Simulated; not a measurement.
# LuK2B2O6, BLYP: a self-consistent calculation at fixed positions

Program: an electronic-structure code (development build), plane waves with its own PAW datasets. The cell is a known structure type with other elements put in, at an estimated volume, with no exact symmetry. It was generated, and needn't be a real material.

## Input

Lengths are in Å, energies in eV and positions fractional. Keys for the starting density, mixing and convergence are left out.

```yaml
crystal:
  lattice:
    - [2.87318228, 4.81100938, -0.02780418]
    - [-2.64173151, 4.67738085, 0.06242324]
    - [-0.17688035, -3.14070425, 6.08619302]
  atoms:
    - { symbol: Lu, position: [0.980941, 0.015744, 0.974078] }
    - { symbol: K, position: [0.190083, 0.217221, 0.621064] }
    - { symbol: K, position: [0.803217, 0.794923, 0.384001] }
    - { symbol: B, position: [0.427245, 0.39484, 0.211764] }
    - { symbol: B, position: [0.572786, 0.556487, 0.769505] }
    - { symbol: O, position: [0.255751, 0.270049, 0.214656] }
    - { symbol: O, position: [0.723282, 0.239921, 0.205343] }
    - { symbol: O, position: [0.258841, 0.699725, 0.212545] }
    - { symbol: O, position: [0.341607, 0.73115, 0.768645] }
    - { symbol: O, position: [0.718506, 0.769065, 0.787398] }
    - { symbol: O, position: [0.740305, 0.266222, 0.760005] }
kpoints:
  mp_grid: { grid: [4, 4, 3], shift: [0.5, 0.5, 0.0] }
magnetization:
  spin_polarized: false
scf:
  occupations: { method: gaussian, width: 0.1118 }
  lower_state_search: "off"
hamiltonian:
  pseudopotentials: { kind: paw }
  xc: blyp
basis:
  ecutwfc: 420
```

## Result

- Free energy: -21582.3238 eV per cell, -1962.0294 eV per atom (its zero depends on the PAW datasets)
- Energy extrapolated to zero smearing: -21582.2997 eV per cell
- Valence electrons: 85
- k-points at the start of the run: 24
- Spin: not polarised

Electrons near each atom are the smooth valence density's integral over a sphere (radii in Å: Lu 1.40, K 1.40, B 1.15, O 0.95). The spheres may overlap, only waves up to 11 Å⁻¹ are summed, and the values aren't ionic charges.

| Atom | Electrons |
|---|---|
| Lu 1 | 23.20 |
| K 2 | 7.84 |
| K 3 | 7.84 |
| B 4 | 4.61 |
| B 5 | 5.74 |
| O 6 | 5.76 |
| O 7 | 5.78 |
| O 8 | 5.74 |
| O 9 | 6.04 |
| O 10 | 5.65 |
| O 11 | 5.96 |

Long-wave Fourier components of the smooth valence density, as its integral over the cell times exp(-iG·r), in electrons:

| h k l | d, Å | Re | Im |
|---|---|---|---|
| 0 0 1 | 6.095 | 18.2 | 4.09 |
| 1 0 0 | 4.674 | 16.1 | 3.36 |
| 1 1 -1 | 4.579 | 15.5 | -2.68 |
| 0 1 0 | 4.555 | 18.0 | -2.89 |
| 1 0 -1 | 4.341 | 20.0 | 1.67 |
| 1 1 0 | 4.223 | 21.2 | 1.38 |
| 0 1 -1 | 4.102 | 19.6 | -6.09 |
| 0 1 1 | 3.319 | 11.9 | 1.79 |
| 1 0 1 | 3.291 | 8.92 | 2.40 |
| 1 1 -2 | 3.277 | 9.73 | -2.44 |
| 0 0 2 | 3.048 | -10.2 | 2.50 |
| 1 0 -2 | 2.959 | 36.3 | -3.31 |
| 1 1 1 | 2.907 | 34.5 | 3.73 |
| 0 1 -2 | 2.834 | 33.4 | -7.41 |

This state isn't known to be the ground state.
